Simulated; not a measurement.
# Fe2O5Sr3Ti2, PBE +U: a self-consistent calculation at fixed positions

Program: an electronic-structure code (development build), plane waves with its own PAW datasets. The cell is a known structure type with other elements put in, then strained and with its atoms displaced. It was generated, and needn't be a real material.

## Input

Lengths are in Å, energies in eV and positions fractional. Keys for the starting density, mixing and convergence are left out.

```yaml
crystal:
  lattice:
    - [0.050862, 3.711231, 0.004863]
    - [3.611451, 0.050862, -0.032656]
    - [1.936088, 1.865421, -12.204007]
  atoms:
    - { symbol: Fe, position: [0.428885, 0.393434, 0.16038] }
    - { symbol: Fe, position: [0.585663, 0.596735, 0.850725] }
    - { symbol: O, position: [0.094171, 0.532605, 0.827628] }
    - { symbol: O, position: [0.569039, 0.058174, 0.845669] }
    - { symbol: O, position: [0.937533, 0.399294, 0.165419] }
    - { symbol: O, position: [0.409809, 0.930577, 0.174418] }
    - { symbol: Sr, position: [0.153984, 0.140097, 0.718952] }
    - { symbol: Sr, position: [0.83058, 0.860354, 0.300556] }
    - { symbol: Ti, position: [0.281703, 0.294967, 0.390758] }
    - { symbol: Ti, position: [0.712793, 0.713048, 0.5985] }
    - { symbol: Sr, position: [0.012309, 0.011026, 0.000321] }
    - { symbol: O, position: [0.46119, 0.510025, 0.989491] }
kpoints:
  mp_grid: { grid: [5, 5, 2], shift: [0.0, 0.0, 0.0] }
magnetization:
  spin_polarized: true
scf:
  occupations: { method: gaussian, width: 0.0178 }
hamiltonian:
  pseudopotentials: { kind: paw }
  xc: pbe
  hubbard:
    projectors: all-electron-ortho-atomic
    sites:
      - { species: Fe, l: d, u_eff: 5.34 }
      - { species: Ti, l: d, u_eff: 1.14 }
basis:
  ecutwfc: 420
```

## Result

- Free energy: -27417.8744 eV per cell, -2284.8229 eV per atom (its zero depends on the PAW datasets)
- Energy extrapolated to zero smearing: -27417.8742 eV per cell
- Valence electrons: 116
- k-points at the start of the run: 26
- Spin: collinear
- Total spin moment of the cell: about -1.4 μB

Electrons near each atom are the smooth valence density's integral over a sphere (radii in Å: Fe 1.40, O 0.95, Sr 1.40, Ti 1.40). The spheres may overlap, only waves up to 11 Å⁻¹ are summed, and the values aren't ionic charges. The spin moments are the program's own, from other spheres that don't overlap.

| Atom | Electrons | Spin moment, μB |
|---|---|---|
| Fe 1 | 17.34 | 2.42 |
| Fe 2 | 17.81 | -3.20 |
| O 3 | 5.86 | -0.11 |
| O 4 | 5.94 | -0.12 |
| O 5 | 5.81 | -0.08 |
| O 6 | 5.89 | 0.00 |
| Sr 7 | 8.58 | 0.09 |
| Sr 8 | 8.50 | -0.13 |
| Ti 9 | 10.84 | -1.99 |
| Ti 10 | 10.72 | 2.10 |
| Sr 11 | 8.20 | -0.01 |
| O 12 | 5.84 | -0.13 |

Long-wave Fourier components of the smooth valence density, as its integral over the cell times exp(-iG·r), in electrons:

| h k l | d, Å | Re | Im |
|---|---|---|---|
| 0 0 1 | 12.189 | 21.5 | -0.84 |
| 0 0 2 | 6.094 | -16.5 | 3.89 |
| 0 0 3 | 4.063 | -19.0 | 3.89 |
| 1 0 0 | 3.670 | -18.5 | -1.90 |
| 1 0 1 | 3.666 | -20.3 | -1.35 |
| 0 1 1 | 3.580 | -22.1 | -2.79 |
| 0 1 0 | 3.562 | -15.9 | -2.36 |
| 1 0 -1 | 3.379 | -0.07 | -2.70 |
| 1 0 2 | 3.371 | 2.23 | 0.02 |
| 0 1 2 | 3.321 | -1.50 | 1.86 |
| 0 1 -1 | 3.278 | 4.83 | -1.07 |
| 0 0 4 | 3.047 | -23.8 | 1.52 |
| 1 0 -2 | 2.957 | 1.97 | 2.72 |
| 1 0 3 | 2.948 | 0.25 | -6.85 |

This state isn't known to be the ground state.
